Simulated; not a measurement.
# V4Al2Gd4, PBE: a self-consistent calculation at fixed positions

Program: an electronic-structure code (development build), plane waves with its own PAW datasets. The cell is a known structure type with other elements put in, at an estimated volume. It was generated, and needn't be a real material.

## Input

Lengths are in Å, energies in eV and positions fractional. Keys for the starting density, mixing and convergence are left out.

```yaml
crystal:
  lattice:
    - [-4.11869608, 5.52694107, 8.57157958]
    - [4.11869608, 0.0, 0.0]
    - [2.05934804, 2.76347053, -4.28578979]
  atoms:
    - { symbol: V, position: [0.3621, 0.5, 0.7242] }
    - { symbol: V, position: [0.8621, 0.5, 0.7242] }
    - { symbol: V, position: [0.1379, 0.5, 0.2758] }
    - { symbol: V, position: [0.6379, 0.5, 0.2758] }
    - { symbol: Al, position: [0.0, 0.0, 0.0] }
    - { symbol: Al, position: [0.5, 0.0, 0.0] }
    - { symbol: Gd, position: [0.148065, 0.79613, 0.70387] }
    - { symbol: Gd, position: [0.648065, 0.79613, 0.70387] }
    - { symbol: Gd, position: [0.351935, 0.20387, 0.29613] }
    - { symbol: Gd, position: [0.851935, 0.20387, 0.29613] }
kpoints:
  mp_grid: { grid: [2, 5, 4], shift: [0.5, 0.5, 0.5] }
magnetization:
  spin_polarized: true
scf:
  occupations: { method: fermi_dirac, width: 0.1439 }
hamiltonian:
  pseudopotentials: { kind: paw }
  xc: pbe
basis:
  ecutwfc: 420
```

## Result

- Free energy: -50051.2002 eV per cell, -5005.1200 eV per atom (its zero depends on the PAW datasets)
- Energy extrapolated to zero smearing: -50050.7678 eV per cell
- Valence electrons: 130
- k-points at the start of the run: 20
- Spin: collinear
- Total spin moment of the cell: about 23.7 μB

Electrons near each atom are the smooth valence density's integral over a sphere (radii in Å: V 1.40, Al 1.40, Gd 1.40). The spheres may overlap, only waves up to 11 Å⁻¹ are summed, and the values aren't ionic charges. The spin moments are the program's own, from other spheres that don't overlap.

| Atom | Electrons | Spin moment, μB |
|---|---|---|
| V 1 | 12.35 | -0.97 |
| V 2 | 12.35 | -0.97 |
| V 3 | 12.35 | -0.97 |
| V 4 | 12.35 | -0.97 |
| Al 5 | 2.37 | -0.02 |
| Al 6 | 2.37 | -0.02 |
| Gd 7 | 15.93 | 6.96 |
| Gd 8 | 15.93 | 6.96 |
| Gd 9 | 15.93 | 6.96 |
| Gd 10 | 15.93 | 6.96 |

Long-wave Fourier components of the smooth valence density, as its integral over the cell times exp(-iG·r), in electrons:

| h k l | d, Å | Re | Im |
|---|---|---|---|
| 2 0 0 | 4.645 | -19.6 | 0.00 |
| 0 0 1 | 4.645 | -19.6 | 0.00 |
| 2 0 -1 | 4.286 | -0.61 | 0.00 |
| 0 1 0 | 3.712 | -22.2 | 0.00 |
| 2 -1 -1 | 3.712 | -22.2 | 0.00 |
| 0 1 1 | 3.303 | -37.8 | 0.00 |
| 2 -1 0 | 3.303 | -37.8 | 0.00 |
| 2 0 1 | 2.764 | 9.95 | 0.00 |
| 2 1 0 | 2.616 | 35.8 | 0.00 |
| 4 -1 -1 | 2.616 | 35.8 | 0.00 |
| 0 1 -1 | 2.616 | 35.8 | 0.00 |
| 2 -1 -2 | 2.616 | 35.8 | 0.00 |
| 4 0 -1 | 2.538 | 22.8 | 0.00 |
| 2 0 -2 | 2.538 | 22.8 | 0.00 |

This state isn't known to be the ground state.
